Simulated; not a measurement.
# Ba2Ir2In8, a composed functional: a self-consistent calculation at fixed positions

Program: an electronic-structure code (development build), plane waves with its own PAW datasets. The cell is strained, with displaced atoms. It was generated, and needn't be a real material.

## Input

Lengths are in Å, energies in eV and positions fractional. Keys for the starting density, mixing and convergence are left out.

```yaml
crystal:
  lattice:
    - [8.271356, -0.196714, -0.033557]
    - [-0.10006, 4.344143, -0.085054]
    - [-0.0307, -0.15298, 8.040218]
  atoms:
    - { symbol: Ba, position: [0.267682, 0.019072, 0.612203] }
    - { symbol: Ba, position: [0.744718, 0.014242, 0.377639] }
    - { symbol: Ir, position: [0.25426, 0.006169, 0.154413] }
    - { symbol: Ir, position: [0.736013, 0.996138, 0.813048] }
    - { symbol: In, position: [0.064259, 0.483154, 0.307031] }
    - { symbol: In, position: [0.432999, 0.482764, 0.287701] }
    - { symbol: In, position: [0.572469, 0.51561, 0.715383] }
    - { symbol: In, position: [0.941853, 0.463457, 0.707225] }
    - { symbol: In, position: [0.23526, 0.469081, 0.943867] }
    - { symbol: In, position: [0.743734, 0.489446, 0.034344] }
    - { symbol: In, position: [0.990637, 0.98124, 0.016621] }
    - { symbol: In, position: [0.480401, 0.979914, 0.994435] }
kpoints:
  mp_grid: { grid: [2, 4, 3], shift: [0.0, 0.5, 0.5] }
magnetization:
  spin_polarized: false
scf:
  occupations: { method: fermi_dirac, width: 0.0242 }
  lower_state_search: "off"
hamiltonian:
  pseudopotentials: { kind: paw }
  xc:
    exchange: { pbe: { weight: 1.0, kappa: 1.19, mu: 0.1509 } }
    correlation: { pbe: { weight: 1.0, beta: 0.0775 } }
basis:
  ecutwfc: 420
```

## Result

- Free energy: -79723.4174 eV per cell, -6643.6181 eV per atom (its zero depends on the PAW datasets)
- Energy extrapolated to zero smearing: -79723.4113 eV per cell
- Valence electrons: 158
- k-points at the start of the run: 12
- Spin: not polarised

Electrons near each atom are the smooth valence density's integral over a sphere (radii in Å: Ba 1.40, Ir 1.40, In 1.40). The spheres may overlap, only waves up to 11 Å⁻¹ are summed, and the values aren't ionic charges.

| Atom | Electrons |
|---|---|
| Ba 1 | 7.42 |
| Ba 2 | 7.42 |
| Ir 3 | 16.31 |
| Ir 4 | 16.10 |
| In 5 | 11.46 |
| In 6 | 11.53 |
| In 7 | 11.64 |
| In 8 | 11.49 |
| In 9 | 11.63 |
| In 10 | 11.60 |
| In 11 | 11.75 |
| In 12 | 11.94 |

Long-wave Fourier components of the smooth valence density, as its integral over the cell times exp(-iG·r), in electrons:

| h k l | d, Å | Re | Im |
|---|---|---|---|
| 1 0 0 | 8.264 | -1.84 | -0.79 |
| 0 0 1 | 8.035 | 36.3 | 2.25 |
| 1 0 -1 | 5.788 | 25.5 | -0.40 |
| 1 0 1 | 5.735 | -27.8 | -3.90 |
| 0 1 0 | 4.338 | -1.10 | -4.88 |
| 2 0 0 | 4.132 | -10.4 | -0.72 |
| 0 0 2 | 4.018 | -10.3 | -0.21 |
| 1 -1 0 | 3.918 | -0.31 | 2.26 |
| 0 1 -1 | 3.881 | 15.5 | 2.44 |
| 1 1 0 | 3.769 | -5.08 | -3.44 |
| 0 1 1 | 3.757 | 13.9 | 0.57 |
| 2 0 -1 | 3.689 | -14.0 | 2.86 |
| 2 0 1 | 3.661 | -6.78 | -1.63 |
| 1 0 -2 | 3.627 | 13.8 | -3.16 |

This state isn't known to be the ground state.
